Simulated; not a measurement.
# Be7ClFe4, PBE: a self-consistent calculation at fixed positions

Program: an electronic-structure code (development build), plane waves with its own PAW datasets. The cell is a crystal's, with a point defect. It was generated, and needn't be a real material.

## Input

Lengths are in Å, energies in eV and positions fractional. Keys for the starting density, mixing and convergence are left out.

```yaml
crystal:
  lattice:
    - [4.569531, -0.009754, 0.023643]
    - [-2.293212, 3.965984, -0.018938]
    - [0.038467, -0.013371, 7.39781]
  atoms:
    - { symbol: Be, position: [0.824492, 0.662288, 0.251727] }
    - { symbol: Cl, position: [0.173778, 0.832484, 0.751602] }
    - { symbol: Be, position: [0.353407, 0.176275, 0.251612] }
    - { symbol: Be, position: [0.165789, 0.339978, 0.746491] }
    - { symbol: Be, position: [0.84183, 0.176599, 0.26449] }
    - { symbol: Be, position: [0.661847, 0.829643, 0.748236] }
    - { symbol: Be, position: [0.999228, 0.995828, 0.005877] }
    - { symbol: Be, position: [0.992071, 0.996101, 0.507022] }
    - { symbol: Fe, position: [0.348404, 0.685388, 0.069972] }
    - { symbol: Fe, position: [0.672659, 0.34409, 0.553293] }
    - { symbol: Fe, position: [0.33094, 0.648731, 0.445671] }
    - { symbol: Fe, position: [0.689558, 0.356571, 0.93182] }
kpoints:
  mp_grid: { grid: [5, 5, 3], shift: [0.5, 0.5, 0.5] }
magnetization:
  spin_polarized: false
scf:
  occupations: { method: fermi_dirac }
  lower_state_search: "off"
hamiltonian:
  pseudopotentials: { kind: paw }
  xc: pbe
basis:
  ecutwfc: 420
```

## Result

- Free energy: -19645.8109 eV per cell, -1637.1509 eV per atom (its zero depends on the PAW datasets)
- Energy extrapolated to zero smearing: -19645.5018 eV per cell
- Valence electrons: 85
- k-points at the start of the run: 38
- Spin: not polarised

Electrons near each atom are the smooth valence density's integral over a sphere (radii in Å: Be 1.31, Cl 1.28, Fe 1.40). The spheres may overlap, only waves up to 11 Å⁻¹ are summed, and the values aren't ionic charges.

| Atom | Electrons |
|---|---|
| Be 1 | 2.00 |
| Cl 2 | 6.43 |
| Be 3 | 1.97 |
| Be 4 | 2.08 |
| Be 5 | 1.98 |
| Be 6 | 2.09 |
| Be 7 | 1.96 |
| Be 8 | 2.06 |
| Fe 9 | 15.41 |
| Fe 10 | 15.52 |
| Fe 11 | 15.49 |
| Fe 12 | 15.45 |

Long-wave Fourier components of the smooth valence density, as its integral over the cell times exp(-iG·r), in electrons:

| h k l | d, Å | Re | Im |
|---|---|---|---|
| 0 0 1 | 7.397 | -1.27 | 4.17 |
| 1 -1 0 | 3.965 | -23.9 | -2.66 |
| 0 1 0 | 3.961 | -23.8 | 4.41 |
| 1 0 0 | 3.951 | -20.4 | -1.29 |
| 0 0 2 | 3.699 | 29.3 | 0.02 |
| 1 -1 1 | 3.511 | 16.4 | -2.50 |
| 0 1 -1 | 3.497 | -9.28 | 1.20 |
| 1 0 1 | 3.495 | -11.5 | 3.83 |
| 0 1 1 | 3.487 | 13.3 | 2.65 |
| 1 -1 -1 | 3.479 | -18.5 | 1.12 |
| 1 0 -1 | 3.475 | 12.4 | -1.72 |
| 1 -1 2 | 2.719 | -10.6 | 2.48 |
| 1 0 2 | 2.710 | -17.7 | 4.95 |
| 0 1 -2 | 2.708 | -20.5 | 0.46 |

This state isn't known to be the ground state.
